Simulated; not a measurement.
# ReBr6K2, PBE: a self-consistent calculation at fixed positions

Program: an electronic-structure code (development build), plane waves with its own PAW datasets. The cell matches entry 4124686 of the Crystallography Open Database, at 0.976 times its volume per atom.

## Input

Lengths are in Å, energies in eV and positions fractional. Keys for the starting density, mixing and convergence are left out.

```yaml
crystal:
  lattice:
    - [0.0, 5.18002, 5.18002]
    - [5.18002, 0.0, 5.18002]
    - [5.18002, 5.18002, 0.0]
  atoms:
    - { symbol: Re, position: [0.0, 0.0, 0.0] }
    - { symbol: Br, position: [0.761, 0.239, 0.239] }
    - { symbol: Br, position: [0.239, 0.761, 0.239] }
    - { symbol: Br, position: [0.239, 0.761, 0.761] }
    - { symbol: Br, position: [0.761, 0.239, 0.761] }
    - { symbol: Br, position: [0.239, 0.239, 0.761] }
    - { symbol: Br, position: [0.761, 0.761, 0.239] }
    - { symbol: K, position: [0.25, 0.25, 0.25] }
    - { symbol: K, position: [0.75, 0.75, 0.75] }
kpoints:
  mp_grid: { grid: [3, 3, 3], shift: [0.0, 0.0, 0.0] }
magnetization:
  spin_polarized: false
scf:
  occupations: { method: gaussian, width: 0.0132 }
  lower_state_search: "off"
hamiltonian:
  pseudopotentials: { kind: paw }
  xc: pbe
basis:
  ecutwfc: 420
```

## Result

- Free energy: -30650.8152 eV per cell, -3405.6461 eV per atom (its zero depends on the PAW datasets)
- Energy extrapolated to zero smearing: -30650.8133 eV per cell
- Valence electrons: 75
- k-points at the start of the run: 4
- Spin: not polarised

Electrons near each atom are the smooth valence density's integral over a sphere (radii in Å: Re 1.40, Br 1.40, K 1.40). The spheres may overlap, only waves up to 11 Å⁻¹ are summed, and the values aren't ionic charges.

| Atom | Electrons |
|---|---|
| Re 1 | 13.64 |
| Br 2 | 6.14 |
| Br 3 | 6.14 |
| Br 4 | 6.14 |
| Br 5 | 6.14 |
| Br 6 | 6.14 |
| Br 7 | 6.14 |
| K 8 | 7.79 |
| K 9 | 7.79 |

Long-wave Fourier components of the smooth valence density, as its integral over the cell times exp(-iG·r), in electrons:

| h k l | d, Å | Re | Im |
|---|---|---|---|
| 0 0 1 | 5.981 | 14.9 | 0.00 |
| 0 1 0 | 5.981 | 14.9 | 0.00 |
| 1 0 0 | 5.981 | 14.9 | 0.00 |
| 1 1 1 | 5.981 | 14.9 | 0.00 |
| 0 1 1 | 5.180 | 8.40 | 0.00 |
| 1 0 1 | 5.180 | 8.40 | 0.00 |
| 1 1 0 | 5.180 | 8.40 | 0.00 |
| 0 1 -1 | 3.663 | 13.7 | 0.00 |
| 1 0 -1 | 3.663 | 13.7 | 0.00 |
| 1 1 2 | 3.663 | 13.7 | 0.00 |
| 1 2 1 | 3.663 | 13.7 | 0.00 |
| 1 -1 0 | 3.663 | 13.7 | 0.00 |
| 2 1 1 | 3.663 | 13.7 | 0.00 |
| 0 1 2 | 3.124 | 8.08 | 0.00 |

This state isn't known to be the ground state.
